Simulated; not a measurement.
# Cd3Ge2La2, r2SCAN: a self-consistent calculation at fixed positions

Program: an electronic-structure code (development build), plane waves with its own PAW datasets. The cell is a crystal's, with a point defect. It was generated, and needn't be a real material.

## Input

Lengths are in Å, energies in eV and positions fractional. Keys for the starting density, mixing and convergence are left out.

```yaml
crystal:
  lattice:
    - [-3.553831, 7.239298, 3.658103]
    - [3.597255, 0.041158, 3.619211]
    - [3.619125, 3.642652, 0.019288]
  atoms:
    - { symbol: Cd, position: [0.615551, 0.898312, 0.268339] }
    - { symbol: Cd, position: [0.372751, 0.126857, 0.742692] }
    - { symbol: Cd, position: [0.877855, 0.630901, 0.739008] }
    - { symbol: Ge, position: [0.991208, 0.998587, 0.009925] }
    - { symbol: Ge, position: [0.50554, 0.492526, 0.003712] }
    - { symbol: La, position: [0.252504, 0.749891, 0.492646] }
    - { symbol: La, position: [0.744437, 0.252052, 0.51354] }
kpoints:
  mp_grid: { grid: [2, 4, 4], shift: [0.0, 0.0, 0.0] }
magnetization:
  spin_polarized: false
scf:
  occupations: { method: fermi_dirac, width: 0.041 }
  lower_state_search: "off"
hamiltonian:
  pseudopotentials: { kind: paw }
  xc: r2scan
basis:
  ecutwfc: 500
```

## Result

- Free energy: -45941.0693 eV per cell, -6563.0099 eV per atom (its zero depends on the PAW datasets)
- Energy extrapolated to zero smearing: -45941.0593 eV per cell
- Valence electrons: 110
- k-points at the start of the run: 20
- Spin: not polarised

Electrons near each atom are the smooth valence density's integral over a sphere (radii in Å: Cd 1.40, Ge 1.40, La 1.40). The spheres may overlap, only waves up to 11 Å⁻¹ are summed, and the values aren't ionic charges.

| Atom | Electrons |
|---|---|
| Cd 1 | 18.89 |
| Cd 2 | 18.90 |
| Cd 3 | 18.86 |
| Ge 4 | 12.65 |
| Ge 5 | 12.69 |
| La 6 | 8.15 |
| La 7 | 8.19 |

Long-wave Fourier components of the smooth valence density, as its integral over the cell times exp(-iG·r), in electrons:

| h k l | d, Å | Re | Im |
|---|---|---|---|
| 1 0 0 | 8.338 | -14.1 | 13.3 |
| 1 0 1 | 4.365 | 11.8 | 11.5 |
| 0 1 1 | 4.362 | 9.10 | -15.0 |
| 0 1 0 | 4.345 | 13.3 | 9.53 |
| 1 1 1 | 4.203 | 14.6 | -16.3 |
| 0 0 1 | 4.173 | 6.77 | 15.3 |
| 2 0 0 | 4.169 | 12.4 | 16.4 |
| 1 -1 0 | 4.140 | 7.91 | -16.9 |
| 2 0 1 | 3.620 | -13.4 | -2.13 |
| 1 1 0 | 3.619 | -13.4 | 2.95 |
| 1 -1 -1 | 3.597 | -12.8 | -2.79 |
| 2 1 1 | 3.344 | -12.3 | -8.29 |
| 1 0 -1 | 3.313 | -7.98 | -11.0 |
| 2 -1 0 | 3.288 | -6.89 | -10.6 |

This state isn't known to be the ground state.
